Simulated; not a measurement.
# V2K2F8Pb, revPBE: a self-consistent calculation at fixed positions

Program: an electronic-structure code (development build), plane waves with its own PAW datasets. The cell is a slab in vacuum. It was generated, and needn't be a real material.

## Input

Lengths are in Å, energies in eV and positions fractional. Keys for the starting density, mixing and convergence are left out.

```yaml
crystal:
  lattice:
    - [8.058105, 0.0, 0.0]
    - [-0.178237, 5.685577, 0.0]
    - [0.0, 0.0, 14.046653]
  atoms:
    - { symbol: V, position: [0.968249, 0.924944, 0.295459], spin: 2.0 }
    - { symbol: V, position: [0.702241, 0.44625, 0.092895], spin: -2.0 }
    - { symbol: K, position: [0.483471, 0.945899, 0.166489] }
    - { symbol: K, position: [0.192217, 0.435418, 0.219596] }
    - { symbol: F, position: [0.773969, 0.92484, 0.240302] }
    - { symbol: F, position: [0.893761, 0.435553, 0.142274] }
    - { symbol: Pb, position: [0.975287, 0.938295, 0.029527] }
    - { symbol: F, position: [0.265898, 0.213059, 0.032933] }
    - { symbol: F, position: [0.124416, 0.932841, 0.212013] }
    - { symbol: F, position: [0.266061, 0.674481, 0.042509] }
    - { symbol: F, position: [0.674836, 0.668449, 0.022159] }
    - { symbol: F, position: [0.687247, 0.222666, 0.025631] }
    - { symbol: F, position: [0.552585, 0.450611, 0.176882] }
kpoints:
  mp_grid: { grid: [3, 3, 1], shift: [0.0, 0.0, 0.0] }
magnetization:
  spin_polarized: true
scf:
  occupations: { method: fermi_dirac }
hamiltonian:
  pseudopotentials: { kind: paw }
  xc: revpbe
basis:
  ecutwfc: 420
```

## Result

- Free energy: -27310.9184 eV per cell, -2100.8399 eV per atom (its zero depends on the PAW datasets)
- Energy extrapolated to zero smearing: -27310.8166 eV per cell
- Valence electrons: 114
- k-points at the start of the run: 5
- Spin: collinear
- Total spin moment of the cell: about 1.6 μB

Electrons near each atom are the smooth valence density's integral over a sphere (radii in Å: V 1.40, K 1.40, F 0.96, Pb 1.40). The spheres may overlap, only waves up to 11 Å⁻¹ are summed, and the values aren't ionic charges. The spin moments are the program's own, from other spheres that don't overlap.

| Atom | Electrons | Spin moment, μB |
|---|---|---|
| V 1 | 13.14 | 1.78 |
| V 2 | 16.03 | -0.97 |
| K 3 | 7.81 | 0.00 |
| K 4 | 7.81 | 0.01 |
| F 5 | 6.77 | 0.01 |
| F 6 | 6.80 | -0.03 |
| Pb 7 | 11.69 | -0.13 |
| F 8 | 6.59 | 0.01 |
| F 9 | 6.78 | 0.00 |
| F 10 | 6.60 | 0.00 |
| F 11 | 6.84 | -0.04 |
| F 12 | 6.88 | -0.03 |
| F 13 | 6.81 | -0.03 |

Long-wave Fourier components of the smooth valence density, as its integral over the cell times exp(-iG·r), in electrons:

| h k l | d, Å | Re | Im |
|---|---|---|---|
| 0 0 1 | 14.047 | 63.0 | -67.9 |
| 1 0 0 | 8.054 | 13.1 | 14.0 |
| 0 0 2 | 7.023 | 1.83 | -44.4 |
| 1 0 1 | 6.987 | 3.59 | -0.51 |
| 1 0 -1 | 6.987 | -10.1 | 20.3 |
| 0 1 0 | 5.686 | 6.00 | 5.02 |
| 1 0 2 | 5.293 | -0.54 | 14.9 |
| 1 0 -2 | 5.293 | -15.5 | -4.86 |
| 0 1 1 | 5.270 | -2.83 | -8.22 |
| 0 1 -1 | 5.270 | -12.1 | 2.90 |
| 1 -1 0 | 4.715 | 19.3 | -13.7 |
| 0 0 3 | 4.682 | 8.27 | -7.59 |
| 1 1 0 | 4.578 | 21.0 | 3.15 |
| 1 -1 1 | 4.470 | -2.47 | -23.1 |

This state isn't known to be the ground state.
